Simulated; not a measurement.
# Rb2F8Au2, PBE: a self-consistent calculation at fixed positions

Program: an electronic-structure code (development build), plane waves with its own PAW datasets. The cell is strained, with displaced atoms. It was generated, and needn't be a real material.

## Input

Lengths are in Å, energies in eV and positions fractional. Keys for the starting density, mixing and convergence are left out.

```yaml
crystal:
  lattice:
    - [-0.006482, 6.256004, -0.003663]
    - [6.263335, -0.006482, -0.004889]
    - [3.133114, 3.128273, -6.012459]
  atoms:
    - { symbol: Rb, position: [0.264143, 0.269882, 0.477383] }
    - { symbol: Rb, position: [0.745275, 0.753108, 0.510106] }
    - { symbol: F, position: [0.802221, 0.281176, 0.757378] }
    - { symbol: F, position: [0.245442, 0.428952, 0.7942] }
    - { symbol: F, position: [0.46945, 0.937046, 0.743363] }
    - { symbol: F, position: [0.970729, 0.787314, 0.741503] }
    - { symbol: F, position: [0.710052, 0.530104, 0.26068] }
    - { symbol: F, position: [0.211921, 0.706802, 0.23891] }
    - { symbol: F, position: [0.035678, 0.21904, 0.231188] }
    - { symbol: F, position: [0.555673, 0.058392, 0.23285] }
    - { symbol: Au, position: [0.522127, 0.0015, 0.011148] }
    - { symbol: Au, position: [0.017479, 0.506517, 0.984028] }
kpoints:
  mp_grid: { grid: [3, 3, 3], shift: [0.5, 0.5, 0.0] }
magnetization:
  spin_polarized: false
scf:
  occupations: { method: gaussian, width: 0.0916 }
  lower_state_search: "off"
hamiltonian:
  pseudopotentials: { kind: paw }
  xc: pbe
total_charge: 1
basis:
  ecutwfc: 420
```

## Result

- Free energy: -39298.7751 eV per cell, -3274.8979 eV per atom (its zero depends on the PAW datasets)
- Energy extrapolated to zero smearing: -39298.7361 eV per cell
- Valence electrons: 111
- k-points at the start of the run: 14
- Spin: not polarised

Electrons near each atom are the smooth valence density's integral over a sphere (radii in Å: Rb 1.40, F 0.96, Au 1.40). The spheres may overlap, only waves up to 11 Å⁻¹ are summed, and the values aren't ionic charges.

| Atom | Electrons |
|---|---|
| Rb 1 | 7.47 |
| Rb 2 | 7.47 |
| F 3 | 6.58 |
| F 4 | 6.73 |
| F 5 | 6.52 |
| F 6 | 6.58 |
| F 7 | 6.55 |
| F 8 | 6.55 |
| F 9 | 6.60 |
| F 10 | 6.63 |
| Au 11 | 17.56 |
| Au 12 | 17.96 |

Long-wave Fourier components of the smooth valence density, as its integral over the cell times exp(-iG·r), in electrons:

| h k l | d, Å | Re | Im |
|---|---|---|---|
| 0 0 1 | 6.008 | 21.3 | -0.26 |
| 0 1 1 | 5.558 | -2.52 | -2.78 |
| 1 0 1 | 5.552 | 1.01 | 2.92 |
| 0 1 0 | 5.551 | -1.08 | -0.99 |
| 1 0 0 | 5.546 | 1.70 | 0.91 |
| 1 -1 0 | 4.431 | -31.6 | 5.59 |
| 1 1 1 | 4.422 | -27.5 | 1.43 |
| 1 -1 -1 | 3.567 | -34.7 | 5.79 |
| 1 -1 1 | 3.566 | -37.9 | 3.96 |
| 1 1 2 | 3.564 | -36.2 | 3.93 |
| 1 1 0 | 3.558 | -37.0 | 4.70 |
| 0 1 2 | 3.377 | 2.66 | -8.41 |
| 1 0 2 | 3.375 | 0.85 | 3.09 |
| 0 1 -1 | 3.372 | 1.67 | -0.86 |

This state isn't known to be the ground state.
